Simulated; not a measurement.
# Yb2H2Br2, a composed functional: a self-consistent calculation at fixed positions

Program: an electronic-structure code (development build), plane waves with its own PAW datasets. The cell is a known structure type with other elements put in, then strained and with its atoms displaced. It was generated, and needn't be a real material.

## Input

Lengths are in Å, energies in eV and positions fractional. Keys for the starting density, mixing and convergence are left out.

```yaml
crystal:
  lattice:
    - [3.973299, 0.089157, -0.035599]
    - [0.089157, 4.078428, -0.033494]
    - [-0.061006, -0.057397, 6.873943]
  atoms:
    - { symbol: Yb, position: [0.005596, 0.497973, 0.168963] }
    - { symbol: Yb, position: [0.466798, 0.066857, 0.855804] }
    - { symbol: H, position: [0.947259, 0.998471, 0.033925] }
    - { symbol: H, position: [0.507083, 0.451004, 0.988223] }
    - { symbol: Br, position: [0.071637, 0.543542, 0.660656] }
    - { symbol: Br, position: [0.451992, 0.029834, 0.314295] }
kpoints:
  mp_grid: { grid: [3, 3, 2], shift: [0, 0, 0] }
magnetization:
  spin_polarized: false
scf:
  occupations: { method: methfessel_paxton, width: 0.0396 }
hamiltonian:
  pseudopotentials: { kind: paw }
  xc:
    exchange: hjs_pbesol
    correlation: pbesol
    exx: { coeff: 0.307, omega: 0.284 }
basis:
  ecutwfc: 420
```

## Result

The hybrid ran on the mesh above. Its free energy and density were then corrected to a 5×5×3 mesh, by adding the change that a PBEsol run showed between the two meshes.

- Free energy: -32974.3872 eV per cell, -5495.7312 eV per atom (its zero depends on the PAW datasets)
- Valence electrons: 64
- k-points at the start of the run: 10
- Spin: not polarised

Electrons near each atom are the smooth valence density's integral over a sphere (radii in Å: Yb 1.40, H 0.66, Br 1.40). The spheres may overlap, only waves up to 11 Å⁻¹ are summed, and the values aren't ionic charges.

| Atom | Electrons |
|---|---|
| Yb 1 | 22.16 |
| Yb 2 | 22.24 |
| H 3 | 0.69 |
| H 4 | 0.73 |
| Br 5 | 6.16 |
| Br 6 | 6.21 |

Long-wave Fourier components of the smooth valence density, as its integral over the cell times exp(-iG·r), in electrons:

| h k l | d, Å | Re | Im |
|---|---|---|---|
| 0 0 1 | 6.872 | 20.7 | -2.45 |
| 0 1 0 | 4.075 | -1.55 | -7.98 |
| 1 0 0 | 3.970 | 0.11 | -7.44 |
| 0 1 -1 | 3.530 | -2.23 | -27.2 |
| 0 1 1 | 3.481 | 5.91 | 16.8 |
| 1 0 -1 | 3.464 | -5.33 | 22.6 |
| 0 0 2 | 3.436 | -15.9 | 1.24 |
| 1 0 1 | 3.412 | 0.24 | -24.5 |
| 1 1 0 | 2.908 | -35.4 | 5.71 |
| 1 -1 0 | 2.783 | -31.7 | -9.31 |
| 1 1 -1 | 2.702 | -10.0 | -0.24 |
| 1 1 1 | 2.656 | -17.3 | 4.05 |
| 0 1 -2 | 2.648 | -2.67 | -28.4 |
| 1 0 -2 | 2.621 | -6.28 | 33.3 |

This state isn't known to be the ground state.
